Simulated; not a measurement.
# CaPb3, PBE: a self-consistent calculation at fixed positions

Program: an electronic-structure code (development build), plane waves with its own PAW datasets. The cell is disordered. It was generated, and needn't be a real material.

## Input

Lengths are in Å, energies in eV and positions fractional. Keys for the starting density, mixing and convergence are left out.

```yaml
crystal:
  lattice:
    - [4.694459, 0.338321, -0.681258]
    - [-0.318117, 4.600525, 0.302804]
    - [0.289725, -0.657229, 5.466101]
  atoms:
    - { symbol: Ca, position: [0.272822, 0.806797, 0.487914] }
    - { symbol: Pb, position: [0.794095, 0.624343, 0.872783] }
    - { symbol: Pb, position: [0.297345, 0.228242, 0.982067] }
    - { symbol: Pb, position: [0.797711, 0.295863, 0.374616] }
kpoints:
  mp_grid: { grid: [4, 4, 4], shift: [0.5, 0.0, 0.0] }
magnetization:
  spin_polarized: false
scf:
  occupations: { method: fermi_dirac }
  lower_state_search: "off"
hamiltonian:
  pseudopotentials: { kind: paw }
  xc: pbe
basis:
  ecutwfc: 420
```

## Result

- Free energy: -37536.6294 eV per cell, -9384.1574 eV per atom (its zero depends on the PAW datasets)
- Energy extrapolated to zero smearing: -37536.5933 eV per cell
- Valence electrons: 52
- k-points at the start of the run: 32
- Spin: not polarised

Electrons near each atom are the smooth valence density's integral over a sphere (radii in Å: Ca 1.40, Pb 1.40). The spheres may overlap, only waves up to 11 Å⁻¹ are summed, and the values aren't ionic charges.

| Atom | Electrons |
|---|---|
| Ca 1 | 8.42 |
| Pb 2 | 12.07 |
| Pb 3 | 12.07 |
| Pb 4 | 12.11 |

Long-wave Fourier components of the smooth valence density, as its integral over the cell times exp(-iG·r), in electrons:

| h k l | d, Å | Re | Im |
|---|---|---|---|
| 0 0 1 | 5.477 | 3.18 | 0.75 |
| 1 0 0 | 4.732 | 1.87 | 2.79 |
| 0 1 0 | 4.614 | -6.33 | -6.07 |
| 1 0 -1 | 3.771 | -2.34 | -1.92 |
| 0 1 -1 | 3.634 | 5.52 | -1.55 |
| 0 1 1 | 3.431 | -12.2 | -6.83 |
| 1 0 1 | 3.417 | -1.38 | -2.41 |
| 1 -1 0 | 3.324 | -2.60 | -11.9 |
| 1 1 0 | 3.283 | -3.19 | -10.1 |
| 1 1 -1 | 2.964 | -20.2 | 14.3 |
| 1 -1 -1 | 2.877 | 14.3 | -14.9 |
| 1 -1 1 | 2.807 | 23.2 | 2.33 |
| 0 0 2 | 2.738 | 11.4 | 15.9 |
| 1 1 1 | 2.688 | -19.3 | -5.26 |

This state isn't known to be the ground state.
